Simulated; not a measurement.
# TmRh2Ge2, PBE +U with spin-orbit coupling: a self-consistent calculation at fixed positions

Program: an electronic-structure code (development build), plane waves with its own PAW datasets. The cell matches entry 1538023 of the Crystallography Open Database, at 1.003 times its volume per atom.

## Input

Lengths are in Å, energies in eV and positions fractional. Keys for the starting density, mixing and convergence are left out.

```yaml
crystal:
  lattice:
    - [0.0, 4.067372, 0.0]
    - [4.067372, 0.0, 0.0]
    - [2.033686, 2.033686, -5.06995]
  atoms:
    - { symbol: Tm, position: [0.0, 0.0, 0.0], spin: 2, spin_axis: [0.3489, 0.3489, -0.86979] }
    - { symbol: Rh, position: [0.75, 0.25, 0.5], spin: 1, spin_axis: [0.3489, 0.3489, -0.86979] }
    - { symbol: Rh, position: [0.25, 0.75, 0.5], spin: 1, spin_axis: [0.3489, 0.3489, -0.86979] }
    - { symbol: Ge, position: [0.375, 0.375, 0.25] }
    - { symbol: Ge, position: [0.625, 0.625, 0.75] }
kpoints:
  mp_grid: { grid: [5, 5, 4], shift: [0.5, 0.5, 0.0] }
magnetization:
  noncollinear: true
  spin_orbit: true
scf:
  occupations: { method: fermi_dirac }
hamiltonian:
  pseudopotentials: { kind: paw_fr }
  xc: pbe
  hubbard:
    projectors: all-electron-ortho-atomic
    sites: [{ species: Tm, l: f, u_eff: 6.66 }]
basis:
  ecutwfc: 420
```

## Result

- Free energy: -34329.5982 eV per cell, -6865.9196 eV per atom (its zero depends on the PAW datasets)
- Energy extrapolated to zero smearing: -34329.5705 eV per cell
- Valence electrons: 85
- k-points at the start of the run: 33
- Spin: spinor wavefunctions
- Total spin moment of the cell: about (0.0, 0.0, 0.0) μB

Electrons near each atom are the smooth valence density's integral over a sphere (radii in Å: Tm 1.40, Rh 1.40, Ge 1.40). The spheres may overlap, only waves up to 11 Å⁻¹ are summed, and the values aren't ionic charges. The spin moments are the program's own, under a smooth weight round each atom that overlaps its neighbours', so an atom can show some of a neighbour's spin and they needn't add up to the total.

| Atom | Electrons | Spin moment (x, y, z), μB |
|---|---|---|
| Tm 1 | 21.03 | -0.01, -0.01, 0.02 |
| Rh 2 | 16.63 | 0.00, 0.00, 0.00 |
| Rh 3 | 16.63 | 0.00, 0.00, 0.00 |
| Ge 4 | 13.58 | 0.00, 0.00, 0.00 |
| Ge 5 | 13.58 | 0.00, 0.00, 0.00 |

Eigenvalues of the Hubbard occupation matrices (spin and orbital together):

- Tm 1 4f: 0.00 0.98 0.99 0.99 0.99 0.99 0.99 1.00 1.00 1.00 1.00 1.00 1.00 1.00

Long-wave Fourier components of the smooth valence density, as its integral over the cell times exp(-iG·r), in electrons:

| h k l | d, Å | Re | Im |
|---|---|---|---|
| 0 0 1 | 5.070 | -8.98 | 0.00 |
| 0 1 0 | 3.775 | 2.44 | 0.00 |
| 0 1 1 | 3.775 | 2.44 | 0.00 |
| 1 0 0 | 3.775 | 2.44 | 0.00 |
| 1 0 1 | 3.775 | 2.44 | 0.00 |
| 1 1 1 | 2.876 | 13.7 | 0.00 |
| 1 -1 0 | 2.876 | 13.7 | 0.00 |
| 0 1 2 | 2.599 | 27.0 | 0.00 |
| 0 1 -1 | 2.599 | 27.0 | 0.00 |
| 1 0 2 | 2.599 | 27.0 | 0.00 |
| 1 0 -1 | 2.599 | 27.0 | 0.00 |
| 0 0 2 | 2.535 | 14.8 | 0.00 |
| 1 1 0 | 2.502 | 32.1 | 0.00 |
| 1 1 2 | 2.502 | 32.1 | 0.00 |

This state isn't known to be the ground state. An open f shell has many self-consistent states, and a run often ends in a higher one.
